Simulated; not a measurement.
# Ca4B4, r2SCAN: a self-consistent calculation at fixed positions

Program: an electronic-structure code (development build), plane waves with its own PAW datasets. The cell is a known structure type with other elements put in, at an estimated volume, with no exact symmetry. It was generated, and needn't be a real material.

## Input

Lengths are in Å, energies in eV and positions fractional. Keys for the starting density, mixing and convergence are left out.

```yaml
crystal:
  lattice:
    - [3.95804059, -0.03818533, -0.02859365]
    - [2.03598634, -5.96977465, -0.03996932]
    - [0.04265825, -0.02567249, -5.9440892]
  atoms:
    - { symbol: Ca, position: [0.44924, 0.104606, 0.7562] }
    - { symbol: Ca, position: [0.55457, 0.887981, 0.254495] }
    - { symbol: B, position: [0.09818, 0.812697, 0.937281] }
    - { symbol: B, position: [0.904826, 0.19609, 0.444625] }
    - { symbol: B, position: [0.902567, 0.190362, 0.05797] }
    - { symbol: B, position: [0.09311, 0.801926, 0.558212] }
    - { symbol: Ca, position: [0.729237, 0.548475, 0.747009] }
    - { symbol: Ca, position: [0.28861, 0.453518, 0.244733] }
kpoints:
  mp_grid: { grid: [5, 3, 3], shift: [0.0, 0.0, 0.0] }
magnetization:
  spin_polarized: false
scf:
  occupations: { method: cold, width: 0.0416 }
  lower_state_search: "off"
hamiltonian:
  pseudopotentials: { kind: paw }
  xc: r2scan
basis:
  ecutwfc: 500
```

## Result

- Free energy: -7908.7833 eV per cell, -988.5979 eV per atom (its zero depends on the PAW datasets)
- Energy extrapolated to zero smearing: -7908.7843 eV per cell
- Valence electrons: 52
- k-points at the start of the run: 23
- Spin: not polarised

Electrons near each atom are the smooth valence density's integral over a sphere (radii in Å: Ca 1.40, B 1.15). The spheres may overlap, only waves up to 11 Å⁻¹ are summed, and the values aren't ionic charges.

| Atom | Electrons |
|---|---|
| Ca 1 | 8.58 |
| Ca 2 | 8.57 |
| B 3 | 2.43 |
| B 4 | 2.40 |
| B 5 | 2.42 |
| B 6 | 2.43 |
| Ca 7 | 8.57 |
| Ca 8 | 8.56 |

Long-wave Fourier components of the smooth valence density, as its integral over the cell times exp(-iG·r), in electrons:

| h k l | d, Å | Re | Im |
|---|---|---|---|
| 0 1 0 | 5.950 | 0.64 | 0.39 |
| 0 0 1 | 5.944 | 0.15 | 0.12 |
| 0 1 1 | 4.223 | 2.09 | -0.18 |
| 0 1 -1 | 4.187 | -1.76 | -0.71 |
| 1 1 0 | 3.777 | -7.73 | -0.04 |
| 1 0 0 | 3.734 | -8.75 | 0.31 |
| 1 1 1 | 3.211 | 6.69 | -0.36 |
| 1 0 1 | 3.177 | -6.86 | 0.23 |
| 1 1 -1 | 3.164 | -6.50 | 1.08 |
| 1 0 -1 | 3.146 | 6.48 | -1.09 |
| 0 2 0 | 2.975 | 7.21 | 0.01 |
| 0 0 2 | 2.972 | -18.0 | 0.19 |
| 1 2 0 | 2.829 | -2.75 | -0.49 |
| 1 -1 0 | 2.775 | -2.12 | -0.08 |

This state isn't known to be the ground state.
